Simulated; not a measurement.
# Cu4Se8Tm4, a composed functional: a self-consistent calculation at fixed positions

Program: an electronic-structure code (development build), plane waves with its own PAW datasets. The cell is a known structure type with other elements put in, at an estimated volume. It was generated, and needn't be a real material.

## Input

Lengths are in Å, energies in eV and positions fractional. Keys for the starting density, mixing and convergence are left out.

```yaml
crystal:
  lattice:
    - [13.939056, 0.0, 0.0]
    - [0.0, 4.140406, 0.0]
    - [0.0, 0.0, 6.574771]
  atoms:
    - { symbol: Cu, position: [0.4456, 0.25, 0.3921] }
    - { symbol: Cu, position: [0.0544, 0.75, 0.8921] }
    - { symbol: Cu, position: [0.9456, 0.25, 0.1079] }
    - { symbol: Cu, position: [0.5544, 0.75, 0.6079] }
    - { symbol: Se, position: [0.4611, 0.25, 0.7607] }
    - { symbol: Se, position: [0.0389, 0.75, 0.2607] }
    - { symbol: Se, position: [0.9611, 0.25, 0.7393] }
    - { symbol: Se, position: [0.5389, 0.75, 0.2393] }
    - { symbol: Se, position: [0.2917, 0.25, 0.2287] }
    - { symbol: Se, position: [0.2083, 0.75, 0.7287] }
    - { symbol: Se, position: [0.7917, 0.25, 0.2713] }
    - { symbol: Se, position: [0.7083, 0.75, 0.7713] }
    - { symbol: Tm, position: [0.13466, 0.25, 0.49373] }
    - { symbol: Tm, position: [0.36534, 0.75, 0.99373] }
    - { symbol: Tm, position: [0.63466, 0.25, 0.00627] }
    - { symbol: Tm, position: [0.86534, 0.75, 0.50627] }
kpoints:
  mp_grid: { grid: [2, 4, 3], shift: [0.5, 0.0, 0.0] }
magnetization:
  spin_polarized: false
scf:
  occupations: { method: fermi_dirac }
  lower_state_search: "off"
hamiltonian:
  pseudopotentials: { kind: paw }
  xc: { exchange: b88, correlation: pbe }
basis:
  ecutwfc: 420
```

## Result

- Free energy: -122172.9220 eV per cell, -7635.8076 eV per atom (its zero depends on the PAW datasets)
- Energy extrapolated to zero smearing: -122172.0994 eV per cell
- Valence electrons: 296
- k-points at the start of the run: 6
- Spin: not polarised

Electrons near each atom are the smooth valence density's integral over a sphere (radii in Å: Cu 1.40, Se 1.40, Tm 1.40). The spheres may overlap, only waves up to 11 Å⁻¹ are summed, and the values aren't ionic charges.

| Atom | Electrons |
|---|---|
| Cu 1 | 18.45 |
| Cu 2 | 18.45 |
| Cu 3 | 18.45 |
| Cu 4 | 18.45 |
| Se 5 | 15.12 |
| Se 6 | 15.12 |
| Se 7 | 15.12 |
| Se 8 | 15.12 |
| Se 9 | 15.15 |
| Se 10 | 15.15 |
| Se 11 | 15.15 |
| Se 12 | 15.15 |
| Tm 13 | 20.86 |
| Tm 14 | 20.86 |
| Tm 15 | 20.86 |
| Tm 16 | 20.86 |

Long-wave Fourier components of the smooth valence density, as its integral over the cell times exp(-iG·r), in electrons:

| h k l | d, Å | Re | Im |
|---|---|---|---|
| 2 0 0 | 6.970 | 46.2 | 0.00 |
| 1 0 1 | 5.947 | -8.03 | 0.00 |
| 1 0 -1 | 5.947 | -8.03 | 0.00 |
| 2 0 1 | 4.782 | 25.4 | 0.00 |
| 2 0 -1 | 4.782 | -25.4 | 0.00 |
| 3 0 1 | 3.795 | 85.9 | 0.00 |
| 3 0 -1 | 3.795 | 85.9 | 0.00 |
| 2 1 0 | 3.560 | 17.9 | 0.00 |
| 2 -1 0 | 3.560 | -17.9 | 0.00 |
| 0 1 1 | 3.504 | -41.2 | 0.00 |
| 0 1 -1 | 3.504 | 41.2 | 0.00 |
| 4 0 0 | 3.485 | -3.19 | 0.00 |
| 1 1 1 | 3.398 | 59.3 | 0.00 |
| 1 1 -1 | 3.398 | 59.3 | 0.00 |

This state isn't known to be the ground state.
